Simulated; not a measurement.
# Mn2O6Pb2, LDA +U: a self-consistent calculation at fixed positions

Program: an electronic-structure code (development build), plane waves with its own PAW datasets. The cell is a known structure type with other elements put in, at an estimated volume. It was generated, and needn't be a real material.

## Input

Lengths are in Å, energies in eV and positions fractional. Keys for the starting density, mixing and convergence are left out.

```yaml
crystal:
  lattice:
    - [3.82269103, 0.0, 0.0]
    - [0.0, 3.82269103, 0.0]
    - [0.0, 0.0, 7.64538206]
  atoms:
    - { symbol: Mn, position: [0.0, 0.0, 0.0], spin: 3.0 }
    - { symbol: Mn, position: [0.0, 0.0, 0.5], spin: 3.0 }
    - { symbol: O, position: [0.5, 0.0, 0.0] }
    - { symbol: O, position: [0.5, 0.0, 0.5] }
    - { symbol: O, position: [0.0, 0.5, 0.0] }
    - { symbol: O, position: [0.0, 0.5, 0.5] }
    - { symbol: O, position: [0.0, 0.0, 0.25] }
    - { symbol: O, position: [0.0, 0.0, 0.75] }
    - { symbol: Pb, position: [0.5, 0.5, 0.25] }
    - { symbol: Pb, position: [0.5, 0.5, 0.75] }
kpoints:
  mp_grid: { grid: [5, 5, 3], shift: [0.0, 0.0, 0.0] }
magnetization:
  spin_polarized: true
scf:
  occupations: { method: fermi_dirac }
hamiltonian:
  pseudopotentials: { kind: paw }
  xc: lda
  hubbard:
    projectors: all-electron-ortho-atomic
    sites: [{ species: Mn, l: d, u_eff: 5.49 }]
basis:
  ecutwfc: 420
```

## Result

- Free energy: -34210.6253 eV per cell, -3421.0625 eV per atom (its zero depends on the PAW datasets)
- Energy extrapolated to zero smearing: -34210.5844 eV per cell
- Valence electrons: 94
- k-points at the start of the run: 12
- Spin: collinear
- Total spin moment of the cell: about 6.1 μB

Electrons near each atom are the smooth valence density's integral over a sphere (radii in Å: Mn 1.40, O 0.95, Pb 1.40). The spheres may overlap, only waves up to 11 Å⁻¹ are summed, and the values aren't ionic charges. The spin moments are the program's own, from other spheres that don't overlap.

| Atom | Electrons | Spin moment, μB |
|---|---|---|
| Mn 1 | 15.69 | 3.10 |
| Mn 2 | 15.69 | 3.10 |
| O 3 | 5.66 | -0.16 |
| O 4 | 5.66 | -0.16 |
| O 5 | 5.66 | -0.16 |
| O 6 | 5.66 | -0.16 |
| O 7 | 5.66 | -0.16 |
| O 8 | 5.66 | -0.16 |
| Pb 9 | 11.81 | -0.05 |
| Pb 10 | 11.81 | -0.05 |

Long-wave Fourier components of the smooth valence density, as its integral over the cell times exp(-iG·r), in electrons:

| h k l | d, Å | Re | Im |
|---|---|---|---|
| 0 0 2 | 3.823 | 14.8 | 0.00 |
| 0 1 0 | 3.823 | 14.8 | 0.00 |
| 1 0 0 | 3.823 | 14.8 | 0.00 |
| 0 1 2 | 2.703 | 24.0 | 0.00 |
| 0 1 -2 | 2.703 | 24.0 | 0.00 |
| 1 0 2 | 2.703 | 24.0 | 0.00 |
| 1 0 -2 | 2.703 | 24.0 | 0.00 |
| 1 1 0 | 2.703 | 24.0 | 0.00 |
| 1 -1 0 | 2.703 | 24.0 | 0.00 |
| 1 1 2 | 2.207 | -14.2 | 0.00 |
| 1 1 -2 | 2.207 | -14.2 | 0.00 |
| 1 -1 2 | 2.207 | -14.2 | 0.00 |
| 1 -1 -2 | 2.207 | -14.2 | 0.00 |
| 0 0 4 | 1.911 | 38.9 | 0.00 |

This state isn't known to be the ground state.
